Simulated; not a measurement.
# Bi2As2O8, a composed functional: a self-consistent calculation at fixed positions

Program: an electronic-structure code (development build), plane waves with its own PAW datasets. The cell is strained, with displaced atoms. It was generated, and needn't be a real material.

## Input

Lengths are in Å, energies in eV and positions fractional. Keys for the starting density, mixing and convergence are left out.

```yaml
crystal:
  lattice:
    - [0.040228, 5.03324, -0.021966]
    - [4.999779, 0.040228, -0.005948]
    - [2.526853, 2.562029, -5.733715]
  atoms:
    - { symbol: Bi, position: [0.507034, 0.522537, 0.986519] }
    - { symbol: Bi, position: [0.246042, 0.782612, 0.501876] }
    - { symbol: As, position: [0.994148, 0.971899, 0.028487] }
    - { symbol: As, position: [0.75851, 0.253006, 0.48943] }
    - { symbol: O, position: [0.220549, 0.295398, 0.829072] }
    - { symbol: O, position: [0.045607, 0.158097, 0.355842] }
    - { symbol: O, position: [0.912109, 0.870248, 0.853522] }
    - { symbol: O, position: [0.627431, 0.465265, 0.339647] }
    - { symbol: O, position: [0.529747, 0.952264, 0.663898] }
    - { symbol: O, position: [0.703282, 0.065053, 0.159421] }
    - { symbol: O, position: [0.826057, 0.374065, 0.669681] }
    - { symbol: O, position: [0.109276, 0.763766, 0.167909] }
kpoints:
  mp_grid: { grid: [4, 4, 3], shift: [0.0, 0.0, 0.0] }
magnetization:
  spin_polarized: false
scf:
  occupations: { method: fermi_dirac, width: 0.0262 }
  lower_state_search: "off"
hamiltonian:
  pseudopotentials: { kind: paw }
  xc: { exchange: { pbe: 0.68, rpbe: 0.32 }, correlation: pbe }
basis:
  ecutwfc: 420
```

## Result

- Free energy: -39051.9047 eV per cell, -3254.3254 eV per atom (its zero depends on the PAW datasets)
- Energy extrapolated to zero smearing: -39051.9047 eV per cell
- Valence electrons: 108
- k-points at the start of the run: 26
- Spin: not polarised

Electrons near each atom are the smooth valence density's integral over a sphere (radii in Å: Bi 1.40, As 1.40, O 0.95). The spheres may overlap, only waves up to 11 Å⁻¹ are summed, and the values aren't ionic charges.

| Atom | Electrons |
|---|---|
| Bi 1 | 12.48 |
| Bi 2 | 12.52 |
| As 3 | 18.98 |
| As 4 | 18.50 |
| O 5 | 5.76 |
| O 6 | 6.01 |
| O 7 | 5.89 |
| O 8 | 6.06 |
| O 9 | 5.89 |
| O 10 | 5.98 |
| O 11 | 5.79 |
| O 12 | 6.33 |

Long-wave Fourier components of the smooth valence density, as its integral over the cell times exp(-iG·r), in electrons:

| h k l | d, Å | Re | Im |
|---|---|---|---|
| 0 0 1 | 5.720 | -0.40 | -1.55 |
| 1 0 1 | 4.622 | 6.83 | -8.07 |
| 1 0 0 | 4.592 | 8.93 | 9.57 |
| 0 1 1 | 4.585 | 4.78 | 8.11 |
| 0 1 0 | 4.577 | 9.69 | -3.87 |
| 1 1 1 | 3.575 | 0.58 | 1.25 |
| 1 -1 0 | 3.519 | 0.57 | -1.79 |
| 1 0 2 | 3.052 | 4.67 | 1.73 |
| 1 1 2 | 3.043 | 39.7 | -1.52 |
| 0 1 2 | 3.035 | 9.32 | -6.62 |
| 0 1 -1 | 3.029 | 3.24 | 11.9 |
| 1 0 -1 | 3.026 | 3.68 | -1.00 |
| 1 1 0 | 3.021 | 36.9 | -0.42 |
| 1 -1 1 | 3.003 | 34.1 | 0.22 |

This state isn't known to be the ground state.
